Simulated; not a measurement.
# Ta2O5, a composed functional: a self-consistent calculation at fixed positions

Program: an electronic-structure code (development build), plane waves with its own PAW datasets. The cell is strained, with displaced atoms. It was generated, and needn't be a real material.

## Input

Lengths are in Å, energies in eV and positions fractional. Keys for the starting density, mixing and convergence are left out.

```yaml
crystal:
  lattice:
    - [2.43073238, 2.2686506, -0.00536468]
    - [2.50416243, -2.3503017, -0.07561433]
    - [1.81282302, -0.11169679, -5.48074122]
  atoms:
    - { symbol: Ta, position: [0.21730428, 0.21695939, 0.72836105] }
    - { symbol: Ta, position: [0.77848922, 0.77909525, 0.27108398] }
    - { symbol: O, position: [0.35265168, 0.02357322, 0.06849643] }
    - { symbol: O, position: [0.96910308, 0.65617449, 0.93227635] }
    - { symbol: O, position: [0.7704906, 0.40563413, 0.67655529] }
    - { symbol: O, position: [0.60205845, 0.22534828, 0.32014341] }
    - { symbol: O, position: [0.20855007, 0.79287485, 0.4973296] }
kpoints:
  mp_grid: { grid: [6, 5, 4], shift: [0.5, 0.5, 0.0] }
magnetization:
  spin_polarized: false
scf:
  occupations: { method: fermi_dirac }
  lower_state_search: "off"
hamiltonian:
  pseudopotentials: { kind: paw }
  xc: { exchange: b88, correlation: vwn5 }
basis:
  ecutwfc: 420
```

## Result

- Free energy: -22988.4139 eV per cell, -3284.0591 eV per atom (its zero depends on the PAW datasets)
- Energy extrapolated to zero smearing: -22988.4130 eV per cell
- Valence electrons: 56
- k-points at the start of the run: 60
- Spin: not polarised

Electrons near each atom are the smooth valence density's integral over a sphere (radii in Å: Ta 1.40, O 0.95). The spheres may overlap, only waves up to 11 Å⁻¹ are summed, and the values aren't ionic charges.

| Atom | Electrons |
|---|---|
| Ta 1 | 12.65 |
| Ta 2 | 12.56 |
| O 3 | 5.91 |
| O 4 | 5.86 |
| O 5 | 6.24 |
| O 6 | 6.16 |
| O 7 | 5.98 |

Long-wave Fourier components of the smooth valence density, as its integral over the cell times exp(-iG·r), in electrons:

| h k l | d, Å | Re | Im |
|---|---|---|---|
| 0 0 1 | 5.449 | -2.85 | -0.18 |
| 0 1 0 | 3.314 | 2.89 | 0.55 |
| 1 0 0 | 3.245 | 2.50 | 0.10 |
| 0 1 1 | 3.220 | 11.5 | -5.46 |
| 1 0 1 | 3.085 | 10.8 | 5.76 |
| 0 0 2 | 2.724 | -6.54 | -0.03 |
| 1 0 -1 | 2.563 | -6.05 | -7.43 |
| 0 1 -1 | 2.557 | -5.75 | 7.51 |
| 1 1 1 | 2.454 | -1.69 | 0.15 |
| 0 1 2 | 2.431 | -2.66 | 7.95 |
| 1 0 2 | 2.340 | -2.22 | -7.25 |
| 1 1 0 | 2.329 | -6.57 | -0.27 |
| 1 -1 0 | 2.308 | -2.35 | -14.0 |
| 1 1 2 | 2.155 | -3.74 | 0.29 |

This state isn't known to be the ground state.
